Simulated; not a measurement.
# Al2Au2, r2SCAN: a self-consistent calculation at fixed positions

Program: an electronic-structure code (development build), plane waves with its own PAW datasets. The cell is a known structure type with other elements put in, at an estimated volume. It was generated, and needn't be a real material.

## Input

Lengths are in Å, energies in eV and positions fractional. Keys for the starting density, mixing and convergence are left out.

```yaml
crystal:
  lattice:
    - [2.951612, 0.0, 0.0]
    - [-1.475806, 2.556184, 0.0]
    - [-1.475806, 0.852061, 8.889546]
  atoms:
    - { symbol: Al, position: [0.37457, 0.62543, 0.12371] }
    - { symbol: Al, position: [0.62543, 0.37457, 0.87629] }
    - { symbol: Au, position: [0.8782, 0.1218, 0.6346] }
    - { symbol: Au, position: [0.1218, 0.8782, 0.3654] }
kpoints:
  mp_grid: { grid: [7, 7, 2], shift: [0.5, 0.5, 0.0] }
magnetization:
  spin_polarized: false
scf:
  occupations: { method: fermi_dirac, width: 0.0636 }
  lower_state_search: "off"
hamiltonian:
  pseudopotentials: { kind: paw }
  xc: r2scan
basis:
  ecutwfc: 500
```

## Result

- Free energy: -27408.4083 eV per cell, -6852.1021 eV per atom (its zero depends on the PAW datasets)
- Energy extrapolated to zero smearing: -27408.3991 eV per cell
- Valence electrons: 44
- k-points at the start of the run: 32
- Spin: not polarised

Electrons near each atom are the smooth valence density's integral over a sphere (radii in Å: Al 1.40, Au 1.40). The spheres may overlap, only waves up to 11 Å⁻¹ are summed, and the values aren't ionic charges.

| Atom | Electrons |
|---|---|
| Al 1 | 2.12 |
| Al 2 | 2.12 |
| Au 3 | 17.92 |
| Au 4 | 17.92 |

Long-wave Fourier components of the smooth valence density, as its integral over the cell times exp(-iG·r), in electrons:

| h k l | d, Å | Re | Im |
|---|---|---|---|
| 0 0 1 | 8.889 | -20.2 | 0.00 |
| 0 0 2 | 4.445 | -3.59 | 0.00 |
| 0 0 3 | 2.963 | 18.6 | 0.00 |
| 1 0 0 | 2.545 | 14.1 | 0.00 |
| 1 -1 -1 | 2.545 | 14.1 | 0.00 |
| 0 1 0 | 2.545 | 14.1 | 0.00 |
| 0 1 1 | 2.510 | 0.82 | 0.00 |
| 1 0 -1 | 2.510 | 0.82 | 0.00 |
| 1 -1 0 | 2.510 | 0.80 | 0.00 |
| 0 1 -1 | 2.387 | -18.3 | 0.00 |
| 1 -1 -2 | 2.387 | -18.3 | 0.00 |
| 1 0 1 | 2.387 | -18.3 | 0.00 |
| 0 1 2 | 2.305 | -13.6 | 0.00 |
| 1 0 -2 | 2.305 | -13.6 | 0.00 |

This state isn't known to be the ground state.
